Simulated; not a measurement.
# SiNH5, PBE: a self-consistent calculation at fixed positions

Program: an electronic-structure code (development build), plane waves with its own PAW datasets. The system is an isolated atom, molecule or cluster in a periodic box.

## Input

Lengths are in Å, energies in eV and positions fractional. Keys for the starting density, mixing and convergence are left out.

```yaml
crystal:
  lattice:
    - [10.233711, 0.0, 0.0]
    - [0.0, 9.91465, 0.0]
    - [0.0, 0.0, 9.713018]
  atoms:
    - { symbol: Si, position: [0.576465692, 0.491060097, 0.474187711] }
    - { symbol: "N", position: [0.397744563, 0.463898229, 0.484921836] }
    - { symbol: H, position: [0.625650323, 0.382373674, 0.390311343] }
    - { symbol: H, position: [0.604276623, 0.617626326, 0.421251448] }
    - { symbol: H, position: [0.629547764, 0.474717941, 0.609688657] }
    - { symbol: H, position: [0.370452236, 0.411374349, 0.398254233] }
    - { symbol: H, position: [0.378821916, 0.410112501, 0.568041726] }
kpoints:
  mp_grid: { grid: [1, 1, 1], shift: [0.0, 0.0, 0.0] }
magnetization:
  spin_polarized: false
scf:
  occupations: { method: fermi_dirac, width: 0.0771 }
  lower_state_search: "off"
hamiltonian:
  pseudopotentials: { kind: paw }
  xc: pbe
basis:
  ecutwfc: 420
```

## Result

- Free energy: -1099.8550 eV per cell, -157.1221 eV per atom (its zero depends on the PAW datasets)
- Energy extrapolated to zero smearing: -1099.8550 eV per cell
- Valence electrons: 14
- k-points at the start of the run: 1
- Spin: not polarised

Electrons near each atom are the smooth valence density's integral over a sphere (radii in Å: Si 1.40, N 1.02, H 0.66). The spheres may overlap, only waves up to 11 Å⁻¹ are summed, and the values aren't ionic charges.

| Atom | Electrons |
|---|---|
| Si 1 | 4.36 |
| N 2 | 5.33 |
| H 3 | 0.76 |
| H 4 | 0.79 |
| H 5 | 0.76 |
| H 6 | 0.94 |
| H 7 | 1.02 |

Long-wave Fourier components of the smooth valence density, as its integral over the cell times exp(-iG·r), in electrons:

| h k l | d, Å | Re | Im |
|---|---|---|---|
| 1 0 0 | 10.234 | -10.5 | -0.64 |
| 0 1 0 | 9.915 | -12.2 | -2.34 |
| 0 0 1 | 9.713 | -12.3 | -1.66 |
| 1 1 0 | 7.121 | 8.26 | 2.50 |
| 1 -1 0 | 7.121 | 10.1 | -0.85 |
| 1 0 1 | 7.045 | 9.35 | 2.25 |
| 1 0 -1 | 7.045 | 9.14 | -0.28 |
| 0 1 1 | 6.938 | 10.6 | 3.25 |
| 0 1 -1 | 6.938 | 11.0 | 0.78 |
| 1 1 1 | 5.743 | -7.04 | -3.46 |
| 1 1 -1 | 5.743 | -7.44 | -1.65 |
| 1 -1 1 | 5.743 | -9.12 | -0.67 |
| 1 -1 -1 | 5.743 | -8.99 | 1.38 |
| 2 0 0 | 5.117 | 2.77 | 1.13 |

This state isn't known to be the ground state.
